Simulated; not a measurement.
# Ba4Sb4Zn2, r2SCAN: a self-consistent calculation at fixed positions

Program: an electronic-structure code (development build), plane waves with its own PAW datasets. The cell matches entry 4315626 of the Crystallography Open Database, at 0.994 times its volume per atom.

## Input

Lengths are in Å, energies in eV and positions fractional. Keys for the starting density, mixing and convergence are left out.

```yaml
crystal:
  lattice:
    - [0.0, 0.0, 6.945075]
    - [7.05165, -3.588393, 3.472537]
    - [7.05165, 3.588393, -3.472537]
  atoms:
    - { symbol: Ba, position: [0.29777, 0.06494, 0.66048] }
    - { symbol: Ba, position: [0.70223, 0.93506, 0.33952] }
    - { symbol: Ba, position: [0.20223, 0.66048, 0.06494] }
    - { symbol: Ba, position: [0.79777, 0.33952, 0.93506] }
    - { symbol: Sb, position: [0.29336, 0.81765, 0.40437] }
    - { symbol: Sb, position: [0.70664, 0.18235, 0.59563] }
    - { symbol: Sb, position: [0.20664, 0.40437, 0.81765] }
    - { symbol: Sb, position: [0.79336, 0.59563, 0.18235] }
    - { symbol: Zn, position: [0.25, 0.5, 0.5] }
    - { symbol: Zn, position: [0.75, 0.5, 0.5] }
kpoints:
  mp_grid: { grid: [4, 3, 3], shift: [0.5, 0.5, 0.5] }
magnetization:
  spin_polarized: false
scf:
  occupations: { method: fermi_dirac }
  lower_state_search: "off"
hamiltonian:
  pseudopotentials: { kind: paw }
  xc: r2scan
basis:
  ecutwfc: 500
```

## Result

- Free energy: -56516.4686 eV per cell, -5651.6469 eV per atom (its zero depends on the PAW datasets)
- Energy extrapolated to zero smearing: -56516.4657 eV per cell
- Valence electrons: 124
- k-points at the start of the run: 12
- Spin: not polarised

Electrons near each atom are the smooth valence density's integral over a sphere (radii in Å: Ba 1.40, Sb 1.40, Zn 1.40). The spheres may overlap, only waves up to 11 Å⁻¹ are summed, and the values aren't ionic charges.

| Atom | Electrons |
|---|---|
| Ba 1 | 7.34 |
| Ba 2 | 7.34 |
| Ba 3 | 7.34 |
| Ba 4 | 7.34 |
| Sb 5 | 13.23 |
| Sb 6 | 13.23 |
| Sb 7 | 13.23 |
| Sb 8 | 13.23 |
| Zn 9 | 11.22 |
| Zn 10 | 11.22 |

Long-wave Fourier components of the smooth valence density, as its integral over the cell times exp(-iG·r), in electrons:

| h k l | d, Å | Re | Im |
|---|---|---|---|
| 0 1 1 | 7.052 | 26.9 | 0.00 |
| 0 1 0 | 6.396 | -27.0 | 0.00 |
| 0 0 1 | 6.396 | -27.0 | 0.00 |
| 1 2 0 | 4.074 | 22.3 | 0.00 |
| 1 -1 -1 | 4.074 | 22.3 | 0.00 |
| 1 0 -2 | 4.074 | -22.3 | 0.00 |
| 1 1 1 | 4.074 | -22.3 | 0.00 |
| 0 1 2 | 3.933 | -18.1 | 0.00 |
| 0 2 1 | 3.933 | -18.1 | 0.00 |
| 0 1 -1 | 3.588 | -31.6 | 0.00 |
| 0 2 2 | 3.526 | -36.5 | 0.00 |
| 2 1 -1 | 3.473 | 39.3 | 0.00 |
| 0 2 0 | 3.198 | 13.6 | 0.00 |
| 0 0 2 | 3.198 | 13.6 | 0.00 |

This state isn't known to be the ground state.
